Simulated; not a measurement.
# Ge4Cr2, RPBE: a self-consistent calculation at fixed positions

Program: an electronic-structure code (development build), plane waves with its own PAW datasets. The cell is a known structure type with other elements put in, then strained and with its atoms displaced. It was generated, and needn't be a real material.

## Input

Lengths are in Å, energies in eV and positions fractional. Keys for the starting density, mixing and convergence are left out.

```yaml
crystal:
  lattice:
    - [3.634415, -0.092728, -0.023561]
    - [2.001173, -7.208513, 0.020804]
    - [0.023362, 0.016285, -3.702464]
  atoms:
    - { symbol: Ge, position: [0.449826, 0.082144, 0.742431] }
    - { symbol: Ge, position: [0.488079, 0.876757, 0.23295] }
    - { symbol: Cr, position: [0.121824, 0.769601, 0.745258] }
    - { symbol: Cr, position: [0.926992, 0.202097, 0.18574] }
    - { symbol: Ge, position: [0.73655, 0.479565, 0.725089] }
    - { symbol: Ge, position: [0.250626, 0.494909, 0.2343] }
kpoints:
  mp_grid: { grid: [5, 3, 5], shift: [0.0, 0.5, 0.0] }
magnetization:
  spin_polarized: false
scf:
  occupations: { method: gaussian, width: 0.0125 }
  lower_state_search: "off"
hamiltonian:
  pseudopotentials: { kind: paw }
  xc: rpbe
basis:
  ecutwfc: 420
```

## Result

- Free energy: -23964.3480 eV per cell, -3994.0580 eV per atom (its zero depends on the PAW datasets)
- Energy extrapolated to zero smearing: -23964.3476 eV per cell
- Valence electrons: 84
- k-points at the start of the run: 38
- Spin: not polarised

Electrons near each atom are the smooth valence density's integral over a sphere (radii in Å: Ge 1.40, Cr 1.40). The spheres may overlap, only waves up to 11 Å⁻¹ are summed, and the values aren't ionic charges.

| Atom | Electrons |
|---|---|
| Ge 1 | 13.15 |
| Ge 2 | 13.19 |
| Cr 3 | 13.28 |
| Cr 4 | 13.26 |
| Ge 5 | 13.11 |
| Ge 6 | 13.13 |

Long-wave Fourier components of the smooth valence density, as its integral over the cell times exp(-iG·r), in electrons:

| h k l | d, Å | Re | Im |
|---|---|---|---|
| 0 1 0 | 7.155 | 0.15 | 1.07 |
| 0 0 1 | 3.702 | 3.94 | 0.83 |
| 0 2 0 | 3.577 | 7.66 | 1.49 |
| 1 1 0 | 3.563 | -0.13 | -6.62 |
| 1 0 0 | 3.477 | -4.63 | -6.70 |
| 0 1 -1 | 3.301 | 7.63 | -3.16 |
| 0 1 1 | 3.275 | -3.48 | -2.61 |
| 1 2 0 | 2.963 | -18.9 | -4.00 |
| 1 -1 0 | 2.820 | -20.3 | 0.81 |
| 0 2 -1 | 2.585 | -11.5 | -3.14 |
| 1 1 1 | 2.581 | -0.38 | -0.67 |
| 0 2 1 | 2.561 | 5.14 | 1.27 |
| 1 1 -1 | 2.554 | 3.45 | -1.62 |
| 1 0 1 | 2.553 | -3.75 | -1.76 |

This state isn't known to be the ground state.
